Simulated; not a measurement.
# Mg2C2O6, a composed functional: a self-consistent calculation at fixed positions

Program: an electronic-structure code (development build), plane waves with its own PAW datasets. The cell is disordered. It was generated, and needn't be a real material.

## Input

Lengths are in Å, energies in eV and positions fractional. Keys for the starting density, mixing and convergence are left out.

```yaml
crystal:
  lattice:
    - [4.392732, -0.6168, -0.155026]
    - [0.746059, 4.108206, 0.528688]
    - [0.715762, -0.543021, 5.063327]
  atoms:
    - { symbol: Mg, position: [0.64179, 0.702805, 0.548763] }
    - { symbol: Mg, position: [0.330698, 0.201067, 0.86091] }
    - { symbol: C, position: [0.107791, 0.715655, 0.749965] }
    - { symbol: C, position: [0.105877, 0.527342, 0.284412] }
    - { symbol: O, position: [0.087061, 0.978597, 0.256015] }
    - { symbol: O, position: [0.73769, 0.417156, 0.162444] }
    - { symbol: O, position: [0.452907, 0.137187, 0.30547] }
    - { symbol: O, position: [0.84591, 0.17846, 0.685781] }
    - { symbol: O, position: [0.424324, 0.68773, 0.040388] }
    - { symbol: O, position: [0.748745, 0.955233, 0.040635] }
kpoints:
  mp_grid: { grid: [4, 4, 4], shift: [0.0, 0.5, 0.5] }
magnetization:
  spin_polarized: false
scf:
  occupations: { method: gaussian, width: 0.0212 }
  lower_state_search: "off"
hamiltonian:
  pseudopotentials: { kind: paw }
  xc:
    exchange: { pbe: { weight: 1.0, kappa: 0.603, mu: 0.1754 } }
    correlation: { pbe: { weight: 1.0, beta: 0.059 } }
basis:
  ecutwfc: 420
```

## Result

- Free energy: -7686.8632 eV per cell, -768.6863 eV per atom (its zero depends on the PAW datasets)
- Energy extrapolated to zero smearing: -7686.8625 eV per cell
- Valence electrons: 64
- k-points at the start of the run: 32
- Spin: not polarised

Electrons near each atom are the smooth valence density's integral over a sphere (radii in Å: Mg 1.40, C 1.06, O 0.95). The spheres may overlap, only waves up to 11 Å⁻¹ are summed, and the values aren't ionic charges.

| Atom | Electrons |
|---|---|
| Mg 1 | 8.91 |
| Mg 2 | 8.99 |
| C 3 | 3.16 |
| C 4 | 3.15 |
| O 5 | 5.38 |
| O 6 | 5.36 |
| O 7 | 5.38 |
| O 8 | 5.39 |
| O 9 | 5.41 |
| O 10 | 5.30 |

Long-wave Fourier components of the smooth valence density, as its integral over the cell times exp(-iG·r), in electrons:

| h k l | d, Å | Re | Im |
|---|---|---|---|
| 0 0 1 | 5.102 | 5.60 | -3.43 |
| 1 0 0 | 4.405 | -6.88 | 3.55 |
| 0 1 0 | 4.202 | 5.73 | -0.92 |
| 1 0 1 | 3.545 | -1.65 | -5.57 |
| 0 1 1 | 3.312 | 4.28 | -4.30 |
| 0 1 -1 | 3.180 | 0.51 | -4.28 |
| 1 0 -1 | 3.157 | -2.75 | -5.26 |
| 1 1 0 | 3.088 | -2.16 | -3.30 |
| 1 -1 0 | 2.996 | 6.09 | -1.19 |
| 1 1 1 | 2.784 | 0.95 | 1.55 |
| 1 -1 1 | 2.642 | -6.73 | 2.92 |
| 0 0 2 | 2.551 | -3.36 | -3.64 |
| 1 -1 -1 | 2.529 | 3.45 | -3.45 |
| 1 1 -1 | 2.519 | 3.09 | 8.04 |

This state isn't known to be the ground state.
